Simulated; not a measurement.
# Al2Ge2K2, r2SCAN: a self-consistent calculation at fixed positions

Program: an electronic-structure code (development build), plane waves with its own PAW datasets. The cell is a known structure type with other elements put in, at an estimated volume. It was generated, and needn't be a real material.

## Input

Lengths are in Å, energies in eV and positions fractional. Keys for the starting density, mixing and convergence are left out.

```yaml
crystal:
  lattice:
    - [4.618932, 0.0, 0.0]
    - [0.0, 4.618932, 0.0]
    - [0.0, 0.0, 8.242588]
  atoms:
    - { symbol: Al, position: [0.75, 0.25, 0.0] }
    - { symbol: Al, position: [0.25, 0.75, 0.0] }
    - { symbol: Ge, position: [0.25, 0.25, 0.223] }
    - { symbol: Ge, position: [0.75, 0.75, 0.777] }
    - { symbol: K, position: [0.25, 0.25, 0.622] }
    - { symbol: K, position: [0.75, 0.75, 0.378] }
kpoints:
  mp_grid: { grid: [4, 4, 3], shift: [0.0, 0.0, 0.5] }
magnetization:
  spin_polarized: false
scf:
  occupations: { method: fermi_dirac }
  lower_state_search: "off"
hamiltonian:
  pseudopotentials: { kind: paw }
  xc: r2scan
basis:
  ecutwfc: 500
```

## Result

- Free energy: -12771.7718 eV per cell, -2128.6286 eV per atom (its zero depends on the PAW datasets)
- Energy extrapolated to zero smearing: -12771.7343 eV per cell
- Valence electrons: 52
- k-points at the start of the run: 12
- Spin: not polarised

Electrons near each atom are the smooth valence density's integral over a sphere (radii in Å: Al 1.40, Ge 1.40, K 1.40). The spheres may overlap, only waves up to 11 Å⁻¹ are summed, and the values aren't ionic charges.

| Atom | Electrons |
|---|---|
| Al 1 | 1.66 |
| Al 2 | 1.66 |
| Ge 3 | 12.77 |
| Ge 4 | 12.77 |
| K 5 | 7.83 |
| K 6 | 7.83 |

Long-wave Fourier components of the smooth valence density, as its integral over the cell times exp(-iG·r), in electrons:

| h k l | d, Å | Re | Im |
|---|---|---|---|
| 0 0 1 | 8.243 | -2.28 | 0.00 |
| 0 0 2 | 4.121 | -18.8 | 0.00 |
| 0 1 1 | 4.029 | -13.5 | 0.00 |
| 0 1 -1 | 4.029 | 13.5 | 0.00 |
| 1 0 1 | 4.029 | -13.5 | 0.00 |
| 1 0 -1 | 4.029 | 13.5 | 0.00 |
| 1 1 0 | 3.266 | -29.9 | 0.00 |
| 1 -1 0 | 3.266 | 29.9 | 0.00 |
| 0 1 2 | 3.075 | -16.8 | 0.00 |
| 0 1 -2 | 3.075 | 16.8 | 0.00 |
| 1 0 2 | 3.075 | -16.8 | 0.00 |
| 1 0 -2 | 3.075 | 16.8 | 0.00 |
| 1 1 1 | 3.036 | 5.07 | 0.00 |
| 1 1 -1 | 3.036 | 5.07 | 0.00 |

This state isn't known to be the ground state.
